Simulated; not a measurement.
# S4Ho2, PBE: a self-consistent calculation at fixed positions

Program: an electronic-structure code (development build), plane waves with its own PAW datasets. The cell is a known structure type with other elements put in, at an estimated volume. It was generated, and needn't be a real material.

## Input

Lengths are in Å, energies in eV and positions fractional. Keys for the starting density, mixing and convergence are left out.

```yaml
crystal:
  lattice:
    - [3.962441, 0.0, 0.0]
    - [0.0, 3.962441, 0.0]
    - [0.0, 0.0, 8.096111]
  atoms:
    - { symbol: S, position: [0.0, 0.0, 0.0] }
    - { symbol: S, position: [0.5, 0.5, 0.0] }
    - { symbol: S, position: [0.5, 0.0, 0.63] }
    - { symbol: S, position: [0.0, 0.5, 0.37] }
    - { symbol: Ho, position: [0.5, 0.0, 0.27] }
    - { symbol: Ho, position: [0.0, 0.5, 0.73] }
kpoints:
  mp_grid: { grid: [5, 5, 3], shift: [0.0, 0.0, 0.0] }
magnetization:
  spin_polarized: false
scf:
  occupations: { method: fermi_dirac, width: 0.0212 }
  lower_state_search: "off"
hamiltonian:
  pseudopotentials: { kind: paw }
  xc: pbe
basis:
  ecutwfc: 420
```

## Result

- Free energy: -26250.0580 eV per cell, -4375.0097 eV per atom (its zero depends on the PAW datasets)
- Energy extrapolated to zero smearing: -26250.0001 eV per cell
- Valence electrons: 66
- k-points at the start of the run: 12
- Spin: not polarised

Electrons near each atom are the smooth valence density's integral over a sphere (radii in Å: S 1.32, Ho 1.40). The spheres may overlap, only waves up to 11 Å⁻¹ are summed, and the values aren't ionic charges.

| Atom | Electrons |
|---|---|
| S 1 | 5.13 |
| S 2 | 5.13 |
| S 3 | 5.28 |
| S 4 | 5.28 |
| Ho 5 | 18.84 |
| Ho 6 | 18.84 |

Long-wave Fourier components of the smooth valence density, as its integral over the cell times exp(-iG·r), in electrons:

| h k l | d, Å | Re | Im |
|---|---|---|---|
| 0 0 1 | 8.096 | -1.59 | 0.00 |
| 0 0 2 | 4.048 | -24.0 | 0.00 |
| 0 1 1 | 3.559 | 0.00 | -24.8 |
| 0 1 -1 | 3.559 | 0.00 | 24.8 |
| 1 0 1 | 3.559 | 0.00 | 24.8 |
| 1 0 -1 | 3.559 | 0.00 | -24.8 |
| 0 1 2 | 2.832 | 0.00 | 1.68 |
| 0 1 -2 | 2.832 | 0.00 | -1.68 |
| 1 0 2 | 2.832 | 0.00 | -1.68 |
| 1 0 -2 | 2.832 | 0.00 | 1.68 |
| 1 1 0 | 2.802 | -25.9 | 0.00 |
| 1 -1 0 | 2.802 | -25.9 | 0.00 |
| 0 0 3 | 2.699 | 16.5 | 0.00 |
| 1 1 1 | 2.648 | 9.94 | 0.00 |

This state isn't known to be the ground state.
